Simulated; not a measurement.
# AmO2, LDA: a self-consistent calculation at fixed positions

Program: an electronic-structure code (development build), plane waves with its own PAW datasets. The cell is a known structure type with other elements put in, at an estimated volume. It was generated, and needn't be a real material.

## Input

Lengths are in Å, energies in eV and positions fractional. Keys for the starting density, mixing and convergence are left out.

```yaml
crystal:
  lattice:
    - [0.0, 2.7250198, 2.7250198]
    - [2.7250198, 0.0, 2.7250198]
    - [2.7250198, 2.7250198, 0.0]
  atoms:
    - { symbol: Am, position: [0.0, 0.0, 0.0], spin: 5.0 }
    - { symbol: O, position: [0.25, 0.25, 0.25] }
    - { symbol: O, position: [0.75, 0.75, 0.75] }
kpoints:
  mp_grid: { grid: [6, 6, 6], shift: [0.0, 0.0, 0.0] }
magnetization:
  spin_polarized: true
scf:
  occupations: { method: fermi_dirac }
hamiltonian:
  pseudopotentials: { kind: paw }
  xc: lda
basis:
  ecutwfc: 420
```

## Result

- Free energy: -16326.0708 eV per cell, -5442.0236 eV per atom (its zero depends on the PAW datasets)
- Energy extrapolated to zero smearing: -16326.0180 eV per cell
- Valence electrons: 29
- k-points at the start of the run: 16
- Spin: collinear
- Total spin moment of the cell: about 5.0 μB

Electrons near each atom are the smooth valence density's integral over a sphere (radii in Å: Am 1.40, O 0.95). The spheres may overlap, only waves up to 11 Å⁻¹ are summed, and the values aren't ionic charges. The spin moments are the program's own, from other spheres that don't overlap.

| Atom | Electrons | Spin moment, μB |
|---|---|---|
| Am 1 | 14.36 | 4.82 |
| O 2 | 5.63 | -0.15 |
| O 3 | 5.63 | -0.15 |

Long-wave Fourier components of the smooth valence density, as the integral over the cell of the density times exp(-iG·r), in electrons:

| h k l | d, Å | Re | Im |
|---|---|---|---|
| 0 1 0 | 3.147 | 9.01 | 0.00 |
| 1 0 0 | 3.147 | 9.01 | 0.00 |
| 1 1 1 | 3.147 | 9.01 | 0.00 |
| 0 0 1 | 3.147 | 9.01 | 0.00 |
| 0 1 1 | 2.725 | -0.79 | 0.00 |
| 1 0 1 | 2.725 | -0.79 | 0.00 |
| 1 1 0 | 2.725 | -0.79 | 0.00 |
| 1 1 2 | 1.927 | 9.86 | 0.00 |
| 1 2 1 | 1.927 | 9.86 | 0.00 |
| 1 -1 0 | 1.927 | 9.86 | 0.00 |
| 2 1 1 | 1.927 | 9.86 | 0.00 |
| 0 1 -1 | 1.927 | 9.86 | 0.00 |
| 1 0 -1 | 1.927 | 9.86 | 0.00 |
| 0 2 1 | 1.643 | 2.76 | 0.00 |

This state isn't known to be the ground state. An open f shell has many self-consistent states, and a run often ends in a higher one.
